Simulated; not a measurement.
# As16Sc16, PBE: a self-consistent calculation at fixed positions

Program: an electronic-structure code (development build), plane waves with its own PAW datasets. The cell is strained, with displaced atoms. It was generated, and needn't be a real material.

## Input

Lengths are in Å, energies in eV and positions fractional. Keys for the starting density, mixing and convergence are left out.

```yaml
crystal:
  lattice:
    - [-2.656288, 5.292919, 7.932064]
    - [7.878643, -5.236337, 2.576226]
    - [2.634737, 5.231953, -2.610561]
  atoms:
    - { symbol: As, position: [0.727371, 0.348999, 0.644295] }
    - { symbol: As, position: [0.020744, 0.722783, 0.732602] }
    - { symbol: As, position: [0.367842, 0.803424, 0.951746] }
    - { symbol: As, position: [0.50007, 0.037285, 0.469033] }
    - { symbol: As, position: [0.733288, 0.882923, 0.135233] }
    - { symbol: As, position: [0.860612, 0.043703, 0.675975] }
    - { symbol: As, position: [0.00175, 0.265669, 0.262204] }
    - { symbol: As, position: [0.122478, 0.458798, 0.835661] }
    - { symbol: As, position: [0.214042, 0.092028, 0.881194] }
    - { symbol: As, position: [0.361707, 0.31064, 0.415991] }
    - { symbol: As, position: [0.525807, 0.507976, 0.992091] }
    - { symbol: As, position: [0.620334, 0.693074, 0.535364] }
    - { symbol: As, position: [0.868599, 0.576682, 0.186455] }
    - { symbol: As, position: [0.132237, 0.925397, 0.282837] }
    - { symbol: As, position: [0.271848, 0.64575, 0.374238] }
    - { symbol: As, position: [0.629754, 0.164872, 0.037044] }
    - { symbol: Sc, position: [0.010796, 0.028491, 0.034546] }
    - { symbol: Sc, position: [0.995643, 0.490623, 0.487249] }
    - { symbol: Sc, position: [0.155058, 0.68159, 0.058114] }
    - { symbol: Sc, position: [0.386431, 0.073112, 0.203684] }
    - { symbol: Sc, position: [0.500066, 0.745302, 0.261387] }
    - { symbol: Sc, position: [0.74443, 0.101888, 0.308723] }
    - { symbol: Sc, position: [0.132621, 0.222316, 0.583113] }
    - { symbol: Sc, position: [0.261455, 0.395219, 0.121488] }
    - { symbol: Sc, position: [0.369064, 0.5514, 0.692697] }
    - { symbol: Sc, position: [0.500986, 0.244273, 0.740696] }
    - { symbol: Sc, position: [0.668444, 0.437078, 0.316501] }
    - { symbol: Sc, position: [0.744033, 0.629956, 0.886885] }
    - { symbol: Sc, position: [0.855122, 0.794935, 0.475903] }
    - { symbol: Sc, position: [0.238084, 0.85765, 0.631751] }
    - { symbol: Sc, position: [0.617411, 0.927636, 0.804302] }
    - { symbol: Sc, position: [0.885478, 0.339093, 0.942104] }
kpoints:
  mp_grid: { grid: [2, 2, 3], shift: [0.5, 0.0, 0.5] }
magnetization:
  spin_polarized: false
scf:
  occupations: { method: methfessel_paxton, width: 0.0976 }
  lower_state_search: "off"
hamiltonian:
  pseudopotentials: { kind: paw }
  xc: pbe
basis:
  ecutwfc: 420
```

## Result

- Free energy: -111899.1476 eV per cell, -3496.8484 eV per atom (its zero depends on the PAW datasets)
- Energy extrapolated to zero smearing: -111899.1455 eV per cell
- Valence electrons: 416
- k-points at the start of the run: 6
- Spin: not polarised

Electrons near each atom are the smooth valence density's integral over a sphere (radii in Å: As 1.40, Sc 1.40). The spheres may overlap, only waves up to 11 Å⁻¹ are summed, and the values aren't ionic charges.

| Atom | Electrons |
|---|---|
| As 1 | 14.47 |
| As 2 | 14.47 |
| As 3 | 14.53 |
| As 4 | 14.60 |
| As 5 | 14.62 |
| As 6 | 14.28 |
| As 7 | 14.55 |
| As 8 | 14.70 |
| As 9 | 14.46 |
| As 10 | 14.44 |
| As 11 | 14.47 |
| As 12 | 14.60 |
| As 13 | 14.58 |
| As 14 | 14.27 |
| As 15 | 14.58 |
| As 16 | 14.53 |
| Sc 17 | 9.98 |
| Sc 18 | 9.86 |
| Sc 19 | 10.26 |
| Sc 20 | 10.10 |
| Sc 21 | 10.04 |
| Sc 22 | 10.19 |
| Sc 23 | 9.69 |
| Sc 24 | 9.74 |
| Sc 25 | 9.75 |
| Sc 26 | 9.93 |
| Sc 27 | 9.79 |
| Sc 28 | 9.83 |
| Sc 29 | 9.92 |
| Sc 30 | 9.91 |
| Sc 31 | 9.85 |
| Sc 32 | 9.82 |

Long-wave Fourier components of the smooth valence density, as its integral over the cell times exp(-iG·r), in electrons:

| h k l | d, Å | Re | Im |
|---|---|---|---|
| 1 0 0 | 9.451 | -3.97 | 0.38 |
| 0 1 0 | 9.147 | -3.29 | 5.93 |
| 1 -1 0 | 7.841 | -12.3 | 4.97 |
| 0 0 1 | 6.253 | 4.89 | -8.58 |
| 0 1 -1 | 5.797 | 0.41 | 7.01 |
| 1 1 0 | 5.771 | -1.32 | 1.02 |
| 1 0 -1 | 5.382 | 2.22 | -6.41 |
| 1 -1 1 | 5.247 | -0.42 | 1.84 |
| 1 0 1 | 5.063 | 4.34 | 2.81 |
| 2 -1 0 | 4.824 | -2.00 | 3.38 |
| 2 0 0 | 4.725 | -13.8 | -16.9 |
| 1 -2 0 | 4.702 | 3.01 | -0.51 |
| 0 1 1 | 4.699 | 1.13 | -5.19 |
| 1 1 -1 | 4.683 | 16.8 | -16.5 |

This state isn't known to be the ground state.
